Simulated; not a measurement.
# Bi2Fe2O5, B3LYP: a self-consistent calculation at fixed positions

Program: an electronic-structure code (development build), plane waves with its own PAW datasets. The cell is a crystal's, with a point defect. It was generated, and needn't be a real material.

## Input

Lengths are in Å, energies in eV and positions fractional. Keys for the starting density, mixing and convergence are left out.

```yaml
crystal:
  lattice:
    - [2.812074, 4.873197, -0.002398]
    - [-2.81056, 4.872323, 0.004468]
    - [-0.006201, -3.247515, 4.666435]
  atoms:
    - { symbol: Bi, position: [0.996212, 0.0173, 0.004091] }
    - { symbol: Bi, position: [0.479732, 0.484987, 0.461894] }
    - { symbol: Fe, position: [0.21986, 0.199801, 0.674824] }
    - { symbol: Fe, position: [0.725688, 0.740175, 0.188464] }
    - { symbol: O, position: [0.395739, 0.544414, 0.862983] }
    - { symbol: O, position: [0.948715, 0.384748, 0.869645] }
    - { symbol: O, position: [0.440467, 0.036623, 0.392589] }
    - { symbol: O, position: [0.002214, 0.870672, 0.35317] }
    - { symbol: O, position: [0.902157, 0.435823, 0.356439] }
kpoints:
  mp_grid: { grid: [2, 2, 2], shift: [0, 0, 0] }
magnetization:
  spin_polarized: false
scf:
  occupations: { method: fermi_dirac }
hamiltonian:
  pseudopotentials: { kind: paw }
  xc: b3lyp
basis:
  ecutwfc: 420
```

## Result

The hybrid ran on the mesh above. Its free energy and density were then corrected to a 4×4×4 mesh, by adding the change that a BLYP run showed between the two meshes.

- Free energy: -36635.6963 eV per cell, -4070.6329 eV per atom (its zero depends on the PAW datasets)
- Valence electrons: 92
- k-points at the start of the run: 8
- Spin: not polarised

Electrons near each atom are the smooth valence density's integral over a sphere (radii in Å: Bi 1.40, Fe 1.40, O 0.95). The spheres may overlap, only waves up to 11 Å⁻¹ are summed, and the values aren't ionic charges.

| Atom | Electrons |
|---|---|
| Bi 1 | 12.57 |
| Bi 2 | 12.44 |
| Fe 3 | 15.59 |
| Fe 4 | 16.45 |
| O 5 | 5.61 |
| O 6 | 5.66 |
| O 7 | 5.65 |
| O 8 | 5.77 |
| O 9 | 5.67 |

Long-wave Fourier components of the smooth valence density, as its integral over the cell times exp(-iG·r), in electrons:

| h k l | d, Å | Re | Im |
|---|---|---|---|
| 0 0 1 | 4.667 | -4.37 | -7.14 |
| 0 1 0 | 4.603 | -2.02 | -3.04 |
| 1 1 -1 | 4.601 | 1.56 | -5.45 |
| 1 0 0 | 4.598 | 6.29 | -1.53 |
| 1 0 -1 | 4.002 | -8.74 | 8.63 |
| 1 1 0 | 4.000 | -6.25 | -11.6 |
| 0 1 -1 | 3.993 | -16.5 | 11.3 |
| 0 1 1 | 2.845 | 26.1 | 5.38 |
| 1 1 -2 | 2.842 | 28.8 | -11.2 |
| 1 0 1 | 2.840 | 33.3 | 10.7 |
| 2 1 -1 | 2.813 | 22.8 | 3.96 |
| 1 2 -1 | 2.812 | 31.1 | 0.48 |
| 1 -1 0 | 2.811 | 30.0 | -0.51 |
| 1 0 -2 | 2.430 | -1.15 | -2.65 |

This state isn't known to be the ground state.
